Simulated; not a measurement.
# Cs2Cu4P6, r2SCAN +U: a self-consistent calculation at fixed positions

Program: an electronic-structure code (development build), plane waves with its own PAW datasets. The cell is a known structure type with other elements put in, at an estimated volume. It was generated, and needn't be a real material.

## Input

Lengths are in Å, energies in eV and positions fractional. Keys for the starting density, mixing and convergence are left out.

```yaml
crystal:
  lattice:
    - [4.46024, 5.579254, 0.0]
    - [4.46024, -5.579254, 0.0]
    - [0.0, 0.0, -5.253304]
  atoms:
    - { symbol: Cs, position: [0.678, 0.322, 0.75] }
    - { symbol: Cs, position: [0.322, 0.678, 0.25] }
    - { symbol: Cu, position: [0.844, 0.844, 0.0] }
    - { symbol: Cu, position: [0.156, 0.156, 0.5] }
    - { symbol: Cu, position: [0.156, 0.156, 0.0] }
    - { symbol: Cu, position: [0.844, 0.844, 0.5] }
    - { symbol: P, position: [0.1181, 0.8819, 0.75] }
    - { symbol: P, position: [0.8819, 0.1181, 0.25] }
    - { symbol: P, position: [0.596, 0.8332, 0.75] }
    - { symbol: P, position: [0.404, 0.1668, 0.25] }
    - { symbol: P, position: [0.8332, 0.596, 0.25] }
    - { symbol: P, position: [0.1668, 0.404, 0.75] }
kpoints:
  mp_grid: { grid: [3, 3, 4], shift: [0.0, 0.0, 0.5] }
magnetization:
  spin_polarized: false
scf:
  occupations: { method: fermi_dirac, width: 0.064 }
  lower_state_search: "off"
hamiltonian:
  pseudopotentials: { kind: paw }
  xc: r2scan
  hubbard:
    projectors: all-electron-ortho-atomic
    sites: [{ species: Cu, l: d, u_eff: 6.82 }]
basis:
  ecutwfc: 500
```

## Result

- Free energy: -42444.2404 eV per cell, -3537.0200 eV per atom (its zero depends on the PAW datasets)
- Energy extrapolated to zero smearing: -42444.1795 eV per cell
- Valence electrons: 124
- k-points at the start of the run: 8
- Spin: not polarised

Electrons near each atom are the smooth valence density's integral over a sphere (radii in Å: Cs 1.40, Cu 1.40, P 1.39). The spheres may overlap, only waves up to 11 Å⁻¹ are summed, and the values aren't ionic charges.

| Atom | Electrons |
|---|---|
| Cs 1 | 6.75 |
| Cs 2 | 6.75 |
| Cu 3 | 19.17 |
| Cu 4 | 19.17 |
| Cu 5 | 19.17 |
| Cu 6 | 19.17 |
| P 7 | 4.40 |
| P 8 | 4.40 |
| P 9 | 4.38 |
| P 10 | 4.38 |
| P 11 | 4.38 |
| P 12 | 4.38 |

Eigenvalues of the Hubbard occupation matrices (for one spin):

- Cu 3 3d: 0.96 0.96 0.96 0.98 0.99
- Cu 4 3d: 0.96 0.96 0.96 0.98 0.99
- Cu 5 3d: 0.96 0.96 0.96 0.98 0.99
- Cu 6 3d: 0.96 0.96 0.96 0.98 0.99

Long-wave Fourier components of the smooth valence density, as its integral over the cell times exp(-iG·r), in electrons:

| h k l | d, Å | Re | Im |
|---|---|---|---|
| 0 1 0 | 6.968 | 37.1 | 0.00 |
| 1 0 0 | 6.968 | 37.1 | 0.00 |
| 1 -1 0 | 5.579 | 63.7 | 0.00 |
| 1 1 0 | 4.460 | -19.9 | 0.00 |
| 0 1 1 | 4.195 | 3.16 | 0.00 |
| 0 1 -1 | 4.195 | -3.16 | 0.00 |
| 1 0 1 | 4.195 | -3.16 | 0.00 |
| 1 0 -1 | 4.195 | 3.16 | 0.00 |
| 1 -1 1 | 3.825 | 1.64 | 0.00 |
| 1 -1 -1 | 3.825 | -1.64 | 0.00 |
| 0 2 0 | 3.484 | -28.7 | 0.00 |
| 2 0 0 | 3.484 | -28.7 | 0.00 |
| 1 -2 0 | 3.433 | 40.2 | 0.00 |
| 2 -1 0 | 3.433 | 40.2 | 0.00 |

This state isn't known to be the ground state.
